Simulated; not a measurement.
# PbRe3, r2SCAN: a self-consistent calculation at fixed positions

Program: an electronic-structure code (development build), plane waves with its own PAW datasets. The cell is a known structure type with other elements put in, then strained and with its atoms displaced. It was generated, and needn't be a real material.

## Input

Lengths are in Å, energies in eV and positions fractional. Keys for the starting density, mixing and convergence are left out.

```yaml
crystal:
  lattice:
    - [4.068873, 0.00614, 0.019238]
    - [0.00614, 4.189371, -0.019766]
    - [0.019238, -0.019766, 4.051975]
  atoms:
    - { symbol: Pb, position: [0.030991, 0.989313, 0.033437] }
    - { symbol: Re, position: [0.991805, 0.485899, 0.480264] }
    - { symbol: Re, position: [0.514764, 0.002756, 0.518428] }
    - { symbol: Re, position: [0.522604, 0.513933, 0.993127] }
kpoints:
  mp_grid: { grid: [5, 4, 5], shift: [0.0, 0.0, 0.0] }
magnetization:
  spin_polarized: false
scf:
  occupations: { method: fermi_dirac }
  lower_state_search: "off"
hamiltonian:
  pseudopotentials: { kind: paw }
  xc: r2scan
basis:
  ecutwfc: 500
```

## Result

- Free energy: -44558.4129 eV per cell, -11139.6032 eV per atom (its zero depends on the PAW datasets)
- Energy extrapolated to zero smearing: -44558.3059 eV per cell
- Valence electrons: 59
- k-points at the start of the run: 51
- Spin: not polarised

Electrons near each atom are the smooth valence density's integral over a sphere (radii in Å: Pb 1.40, Re 1.40). The spheres may overlap, only waves up to 11 Å⁻¹ are summed, and the values aren't ionic charges.

| Atom | Electrons |
|---|---|
| Pb 1 | 12.43 |
| Re 2 | 13.64 |
| Re 3 | 13.63 |
| Re 4 | 13.61 |

Long-wave Fourier components of the smooth valence density, as its integral over the cell times exp(-iG·r), in electrons:

| h k l | d, Å | Re | Im |
|---|---|---|---|
| 0 1 0 | 4.189 | -0.97 | 0.46 |
| 1 0 0 | 4.069 | -1.07 | 1.19 |
| 0 0 1 | 4.052 | -1.11 | -1.64 |
| 0 1 -1 | 2.926 | -0.85 | 1.97 |
| 1 1 0 | 2.923 | -0.83 | -3.05 |
| 1 -1 0 | 2.914 | -0.91 | -1.44 |
| 0 1 1 | 2.898 | -0.85 | 2.10 |
| 1 0 1 | 2.885 | -1.24 | -5.13 |
| 1 0 -1 | 2.857 | -0.48 | 2.31 |
| 1 -1 1 | 2.381 | 23.1 | -3.26 |
| 1 1 1 | 2.371 | 22.9 | -2.75 |
| 1 1 -1 | 2.370 | 23.5 | -1.05 |
| 1 -1 -1 | 2.351 | 23.3 | -1.59 |
| 0 2 0 | 2.095 | 19.2 | 0.45 |

This state isn't known to be the ground state.
